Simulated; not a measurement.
# B2Na6S6, a composed functional: a self-consistent calculation at fixed positions

Program: an electronic-structure code (development build), plane waves with its own PAW datasets. The cell is disordered. It was generated, and needn't be a real material.

## Input

Lengths are in Å, energies in eV and positions fractional. Keys for the starting density, mixing and convergence are left out.

```yaml
crystal:
  lattice:
    - [8.802037, -0.592405, -0.40065]
    - [0.438944, 5.99688, 0.524894]
    - [-0.656413, 1.716145, 6.156054]
  atoms:
    - { symbol: B, position: [0.106857, 0.655311, 0.567164] }
    - { symbol: B, position: [0.507586, 0.055133, 0.510342] }
    - { symbol: Na, position: [0.269931, 0.372053, 0.979366] }
    - { symbol: Na, position: [0.782505, 0.764591, 0.800084] }
    - { symbol: Na, position: [0.922481, 0.2682, 0.786019] }
    - { symbol: Na, position: [0.469121, 0.583862, 0.573712] }
    - { symbol: S, position: [0.557111, 0.413695, 0.242423] }
    - { symbol: S, position: [0.651693, 0.233714, 0.991091] }
    - { symbol: Na, position: [0.924331, 0.124835, 0.335791] }
    - { symbol: Na, position: [0.439606, 0.883394, 0.939791] }
    - { symbol: S, position: [0.806156, 0.596176, 0.284683] }
    - { symbol: S, position: [0.24256, 0.975513, 0.376566] }
    - { symbol: S, position: [0.214256, 0.288242, 0.542276] }
    - { symbol: S, position: [0.034263, 0.797253, 0.144174] }
kpoints:
  mp_grid: { grid: [2, 3, 3], shift: [0.5, 0.5, 0.0] }
magnetization:
  spin_polarized: false
scf:
  occupations: { method: cold, width: 0.0166 }
  lower_state_search: "off"
hamiltonian:
  pseudopotentials: { kind: paw }
  xc:
    exchange: { pbe: { weight: 1.0, kappa: 1.2, mu: 0.1988 } }
    correlation: pbesol
basis:
  ecutwfc: 420
```

## Result

- Free energy: -14650.9950 eV per cell, -1046.4996 eV per atom (its zero depends on the PAW datasets)
- Energy extrapolated to zero smearing: -14650.9952 eV per cell
- Valence electrons: 96
- k-points at the start of the run: 9
- Spin: not polarised

Electrons near each atom are the smooth valence density's integral over a sphere (radii in Å: B 1.15, Na 1.40, S 1.32). The spheres may overlap, only waves up to 11 Å⁻¹ are summed, and the values aren't ionic charges.

| Atom | Electrons |
|---|---|
| B 1 | 2.13 |
| B 2 | 2.11 |
| Na 3 | 8.22 |
| Na 4 | 8.20 |
| Na 5 | 8.21 |
| Na 6 | 8.27 |
| S 7 | 5.18 |
| S 8 | 5.17 |
| Na 9 | 8.24 |
| Na 10 | 8.20 |
| S 11 | 5.13 |
| S 12 | 5.20 |
| S 13 | 5.16 |
| S 14 | 5.15 |

Long-wave Fourier components of the smooth valence density, as its integral over the cell times exp(-iG·r), in electrons:

| h k l | d, Å | Re | Im |
|---|---|---|---|
| 1 0 0 | 8.696 | -0.64 | 1.00 |
| 0 0 1 | 5.946 | 2.65 | 1.90 |
| 0 1 0 | 5.662 | -2.71 | -4.80 |
| 1 0 -1 | 5.363 | -1.81 | 8.05 |
| 0 1 1 | 5.070 | -0.37 | -4.21 |
| 1 1 0 | 4.886 | 2.53 | -6.78 |
| 1 -1 0 | 4.616 | 9.98 | 7.43 |
| 1 -1 -1 | 4.569 | 7.63 | 0.21 |
| 1 0 1 | 4.552 | -4.84 | -1.27 |
| 2 0 0 | 4.348 | 3.78 | 15.0 |
| 1 1 1 | 4.213 | -6.09 | -5.00 |
| 2 0 -1 | 3.844 | 0.47 | 4.09 |
| 2 1 0 | 3.557 | 3.85 | 5.59 |
| 0 1 -1 | 3.535 | 5.47 | 3.44 |

This state isn't known to be the ground state.
